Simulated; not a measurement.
# O9P3KNi, PBE: a self-consistent calculation at fixed positions

Program: an electronic-structure code (development build), plane waves with its own PAW datasets. The cell matches entry 1526546 of the Crystallography Open Database, at 1.046 times its volume per atom.

## Input

Lengths are in Å, energies in eV and positions fractional. Keys for the starting density, mixing and convergence are left out.

```yaml
crystal:
  lattice:
    - [5.114021, 2.952581, 2.355789]
    - [-5.114021, 2.952581, 2.355789]
    - [0.0, -5.905161, 2.355789]
  atoms:
    - { symbol: O, position: [0.6401, 0.9022, 0.9425] }
    - { symbol: O, position: [0.9425, 0.6401, 0.9022] }
    - { symbol: O, position: [0.9022, 0.9425, 0.6401] }
    - { symbol: P, position: [0.4795, 0.0311, 0.8974] }
    - { symbol: P, position: [0.8974, 0.4795, 0.0311] }
    - { symbol: P, position: [0.0311, 0.8974, 0.4795] }
    - { symbol: O, position: [0.2751, 0.8695, 0.6217] }
    - { symbol: O, position: [0.6217, 0.2751, 0.8695] }
    - { symbol: O, position: [0.8695, 0.6217, 0.2751] }
    - { symbol: K, position: [0.4933, 0.4933, 0.4933] }
    - { symbol: O, position: [0.3653, 0.0995, 0.0686] }
    - { symbol: O, position: [0.0686, 0.3653, 0.0995] }
    - { symbol: O, position: [0.0995, 0.0686, 0.3653] }
    - { symbol: Ni, position: [0.0, 0.0, 0.0] }
kpoints:
  mp_grid: { grid: [3, 3, 3], shift: [0.0, 0.0, 0.0] }
magnetization:
  spin_polarized: false
scf:
  occupations: { method: fermi_dirac }
  lower_state_search: "off"
hamiltonian:
  pseudopotentials: { kind: paw }
  xc: pbe
basis:
  ecutwfc: 420
```

## Result

- Free energy: -14756.2303 eV per cell, -1054.0164 eV per atom (its zero depends on the PAW datasets)
- Energy extrapolated to zero smearing: -14756.0972 eV per cell
- Valence electrons: 96
- k-points at the start of the run: 6
- Spin: not polarised

Electrons near each atom are the smooth valence density's integral over a sphere (radii in Å: O 0.95, P 1.39, K 1.40, Ni 1.38). The spheres may overlap, only waves up to 11 Å⁻¹ are summed, and the values aren't ionic charges.

| Atom | Electrons |
|---|---|
| O 1 | 5.89 |
| O 2 | 5.89 |
| O 3 | 5.89 |
| P 4 | 9.22 |
| P 5 | 9.22 |
| P 6 | 9.22 |
| O 7 | 5.97 |
| O 8 | 5.97 |
| O 9 | 5.97 |
| K 10 | 7.82 |
| O 11 | 5.88 |
| O 12 | 5.88 |
| O 13 | 5.88 |
| Ni 14 | 17.50 |

Long-wave Fourier components of the smooth valence density, as the integral over the cell of the density times exp(-iG·r), in electrons:

| h k l | d, Å | Re | Im |
|---|---|---|---|
| 0 0 1 | 5.524 | 22.7 | 2.73 |
| 0 1 0 | 5.524 | 22.7 | 2.73 |
| 1 0 0 | 5.524 | 22.7 | 2.73 |
| 0 1 -1 | 5.114 | 18.2 | -17.4 |
| 1 0 -1 | 5.114 | 18.2 | 17.4 |
| 1 -1 0 | 5.114 | 18.2 | -17.4 |
| 1 -1 1 | 3.753 | -5.10 | -6.29 |
| 1 -1 -1 | 3.753 | -5.10 | 6.29 |
| 1 1 -1 | 3.753 | -5.10 | -6.29 |
| 0 1 1 | 3.282 | 7.11 | -0.58 |
| 1 0 1 | 3.282 | 7.11 | -0.58 |
| 1 1 0 | 3.282 | 7.11 | -0.58 |
| 0 1 -2 | 3.026 | 13.9 | 1.32 |
| 0 2 -1 | 3.026 | 16.2 | 0.08 |

This state isn't known to be the ground state. Spin polarisation was switched off, and a magnetic state may lie much lower.
